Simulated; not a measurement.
# Y4Te4, PBEsol: a self-consistent calculation at fixed positions

Program: an electronic-structure code (development build), plane waves with its own PAW datasets. The cell is strained, with displaced atoms. It was generated, and needn't be a real material.

## Input

Lengths are in Å, energies in eV and positions fractional. Keys for the starting density, mixing and convergence are left out.

```yaml
crystal:
  lattice:
    - [-6.262646, -0.012046, 0.016481]
    - [-0.016481, -0.009764, 6.146295]
    - [3.15161, 6.176045, -3.091152]
  atoms:
    - { symbol: "Y", position: [0.001166, 0.011636, 0.002729] }
    - { symbol: "Y", position: [0.500296, 0.513268, 0.997985] }
    - { symbol: "Y", position: [0.746504, 0.25334, 0.495451] }
    - { symbol: "Y", position: [0.254407, 0.737347, 0.489732] }
    - { symbol: Te, position: [0.756473, 0.740026, 0.502122] }
    - { symbol: Te, position: [0.249194, 0.232679, 0.494829] }
    - { symbol: Te, position: [0.000258, 0.504021, 0.998404] }
    - { symbol: Te, position: [0.494549, 0.004363, 0.987906] }
kpoints:
  mp_grid: { grid: [3, 4, 3], shift: [0.5, 0.0, 0.5] }
magnetization:
  spin_polarized: false
scf:
  occupations: { method: methfessel_paxton, width: 0.0371 }
  lower_state_search: "off"
hamiltonian:
  pseudopotentials: { kind: paw }
  xc: pbesol
basis:
  ecutwfc: 420
```

## Result

- Free energy: -42797.3273 eV per cell, -5349.6659 eV per atom (its zero depends on the PAW datasets)
- Energy extrapolated to zero smearing: -42797.3275 eV per cell
- Valence electrons: 108
- k-points at the start of the run: 19
- Spin: not polarised

Electrons near each atom are the smooth valence density's integral over a sphere (radii in Å: Y 1.40, Te 1.40). The spheres may overlap, only waves up to 11 Å⁻¹ are summed, and the values aren't ionic charges.

| Atom | Electrons |
|---|---|
| Y 1 | 8.86 |
| Y 2 | 8.85 |
| Y 3 | 8.85 |
| Y 4 | 8.86 |
| Te 5 | 14.26 |
| Te 6 | 14.26 |
| Te 7 | 14.26 |
| Te 8 | 14.26 |

Long-wave Fourier components of the smooth valence density, as its integral over the cell times exp(-iG·r), in electrons:

| h k l | d, Å | Re | Im |
|---|---|---|---|
| 0 0 1 | 6.165 | -0.01 | 0.06 |
| 1 0 -1 | 5.592 | 0.75 | 0.58 |
| 1 0 0 | 5.575 | 0.20 | -0.54 |
| 0 1 -1 | 5.508 | 0.51 | -0.58 |
| 0 1 0 | 5.494 | -0.23 | 0.09 |
| 1 1 -1 | 4.398 | -0.06 | 1.83 |
| 1 -1 0 | 4.375 | -0.10 | -2.00 |
| 1 1 -2 | 3.589 | -18.2 | -0.82 |
| 1 1 0 | 3.572 | -18.2 | -1.98 |
| 1 -1 -1 | 3.569 | -18.2 | 2.44 |
| 1 -1 1 | 3.567 | -18.1 | 1.27 |
| 1 0 -2 | 3.442 | -1.16 | 1.43 |
| 1 0 1 | 3.430 | -0.81 | -1.27 |
| 0 1 -2 | 3.421 | -0.78 | -0.99 |

This state isn't known to be the ground state.
